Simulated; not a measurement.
# Ir2Fe2Li2, PBE: a self-consistent calculation at fixed positions

Program: an electronic-structure code (development build), plane waves with its own PAW datasets. The cell is a known structure type with other elements put in, at an estimated volume. It was generated, and needn't be a real material.

## Input

Lengths are in Å, energies in eV and positions fractional. Keys for the starting density, mixing and convergence are left out.

```yaml
crystal:
  lattice:
    - [3.537771, 0.0, 0.0]
    - [0.0, 3.537771, 0.0]
    - [0.0, 0.0, 5.929555]
  atoms:
    - { symbol: Ir, position: [0.25, 0.25, 0.23626] }
    - { symbol: Ir, position: [0.75, 0.75, 0.76374] }
    - { symbol: Fe, position: [0.75, 0.25, 0.0] }
    - { symbol: Fe, position: [0.25, 0.75, 0.0] }
    - { symbol: Li, position: [0.25, 0.25, 0.655] }
    - { symbol: Li, position: [0.75, 0.75, 0.345] }
kpoints:
  mp_grid: { grid: [5, 5, 3], shift: [0.0, 0.0, 0.5] }
magnetization:
  spin_polarized: false
scf:
  occupations: { method: fermi_dirac }
  lower_state_search: "off"
hamiltonian:
  pseudopotentials: { kind: paw }
  xc: pbe
basis:
  ecutwfc: 420
```

## Result

- Free energy: -33237.0982 eV per cell, -5539.5164 eV per atom (its zero depends on the PAW datasets)
- Energy extrapolated to zero smearing: -33236.9457 eV per cell
- Valence electrons: 72
- k-points at the start of the run: 12
- Spin: not polarised

Electrons near each atom are the smooth valence density's integral over a sphere (radii in Å: Ir 1.40, Fe 1.40, Li 1.40). The spheres may overlap, only waves up to 11 Å⁻¹ are summed, and the values aren't ionic charges.

| Atom | Electrons |
|---|---|
| Ir 1 | 16.41 |
| Ir 2 | 16.41 |
| Fe 3 | 17.04 |
| Fe 4 | 17.04 |
| Li 5 | 3.38 |
| Li 6 | 3.38 |

Long-wave Fourier components of the smooth valence density, as its integral over the cell times exp(-iG·r), in electrons:

| h k l | d, Å | Re | Im |
|---|---|---|---|
| 0 0 1 | 5.930 | 28.7 | 0.00 |
| 0 1 1 | 3.038 | -16.8 | 0.00 |
| 0 1 -1 | 3.038 | 16.8 | 0.00 |
| 1 0 1 | 3.038 | -16.8 | 0.00 |
| 1 0 -1 | 3.038 | 16.8 | 0.00 |
| 0 0 2 | 2.965 | 2.00 | 0.00 |
| 1 1 0 | 2.502 | 0.85 | 0.00 |
| 1 -1 0 | 2.502 | -0.85 | 0.00 |
| 1 1 1 | 2.305 | 19.5 | 0.00 |
| 1 1 -1 | 2.305 | 19.5 | 0.00 |
| 1 -1 1 | 2.305 | -19.5 | 0.00 |
| 1 -1 -1 | 2.305 | -19.5 | 0.00 |
| 0 1 2 | 2.272 | -5.62 | 0.00 |
| 0 1 -2 | 2.272 | 5.62 | 0.00 |

This state isn't known to be the ground state.
